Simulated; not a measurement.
# Ca2Au4Ge4, r2SCAN: a self-consistent calculation at fixed positions

Program: an electronic-structure code (development build), plane waves with its own PAW datasets. The cell is a known structure type with other elements put in, at an estimated volume, with no exact symmetry. It was generated, and needn't be a real material.

## Input

Lengths are in Å, energies in eV and positions fractional. Keys for the starting density, mixing and convergence are left out.

```yaml
crystal:
  lattice:
    - [-2.27195929, 6.58329901, 5.01340141]
    - [4.47869811, -0.03819153, 0.02137211]
    - [2.19557623, 2.19189512, -5.04318124]
  atoms:
    - { symbol: Ca, position: [0.99231, 0.982498, 0.993443] }
    - { symbol: Ca, position: [0.499461, 0.02261, 0.458752] }
    - { symbol: Au, position: [0.375131, 0.261017, 0.829565] }
    - { symbol: Au, position: [0.856927, 0.322378, 0.31666] }
    - { symbol: Au, position: [0.13139, 0.798817, 0.585233] }
    - { symbol: Au, position: [0.625985, 0.729248, 0.155357] }
    - { symbol: Ge, position: [0.21369, 0.37606, 0.431945] }
    - { symbol: Ge, position: [0.691631, 0.32906, 0.937751] }
    - { symbol: Ge, position: [0.284057, 0.573367, 0.045658] }
    - { symbol: Ge, position: [0.781758, 0.587658, 0.544695] }
kpoints:
  mp_grid: { grid: [3, 5, 4], shift: [0.0, 0.0, 0.0] }
magnetization:
  spin_polarized: false
scf:
  occupations: { method: fermi_dirac }
  lower_state_search: "off"
hamiltonian:
  pseudopotentials: { kind: paw }
  xc: r2scan
basis:
  ecutwfc: 500
```

## Result

- Free energy: -73511.4177 eV per cell, -7351.1418 eV per atom (its zero depends on the PAW datasets)
- Energy extrapolated to zero smearing: -73511.3657 eV per cell
- Valence electrons: 152
- k-points at the start of the run: 31
- Spin: not polarised

Electrons near each atom are the smooth valence density's integral over a sphere (radii in Å: Ca 1.40, Au 1.40, Ge 1.40). The spheres may overlap, only waves up to 11 Å⁻¹ are summed, and the values aren't ionic charges.

| Atom | Electrons |
|---|---|
| Ca 1 | 8.36 |
| Ca 2 | 8.42 |
| Au 3 | 18.10 |
| Au 4 | 18.14 |
| Au 5 | 18.01 |
| Au 6 | 18.15 |
| Ge 7 | 13.43 |
| Ge 8 | 13.42 |
| Ge 9 | 13.11 |
| Ge 10 | 13.41 |

Long-wave Fourier components of the smooth valence density, as its integral over the cell times exp(-iG·r), in electrons:

| h k l | d, Å | Re | Im |
|---|---|---|---|
| 1 0 0 | 8.027 | -3.88 | 0.82 |
| 0 0 1 | 5.356 | -3.30 | -7.93 |
| 1 0 -1 | 5.046 | -41.5 | 7.99 |
| 0 1 0 | 4.108 | -24.2 | -6.37 |
| 1 -1 -1 | 4.079 | -19.2 | 6.47 |
| 1 0 1 | 4.033 | -1.02 | 1.25 |
| 2 0 0 | 4.014 | -29.5 | -3.02 |
| 1 -1 0 | 3.948 | 0.88 | -10.1 |
| 0 1 1 | 3.883 | 4.91 | 2.05 |
| 2 0 -1 | 3.658 | 7.12 | 1.76 |
| 2 -1 -1 | 3.431 | 5.89 | 3.83 |
| 1 1 0 | 3.422 | 1.79 | -0.10 |
| 2 -1 0 | 3.161 | 4.29 | -13.5 |
| 1 1 1 | 3.107 | -0.94 | 12.9 |

This state isn't known to be the ground state.
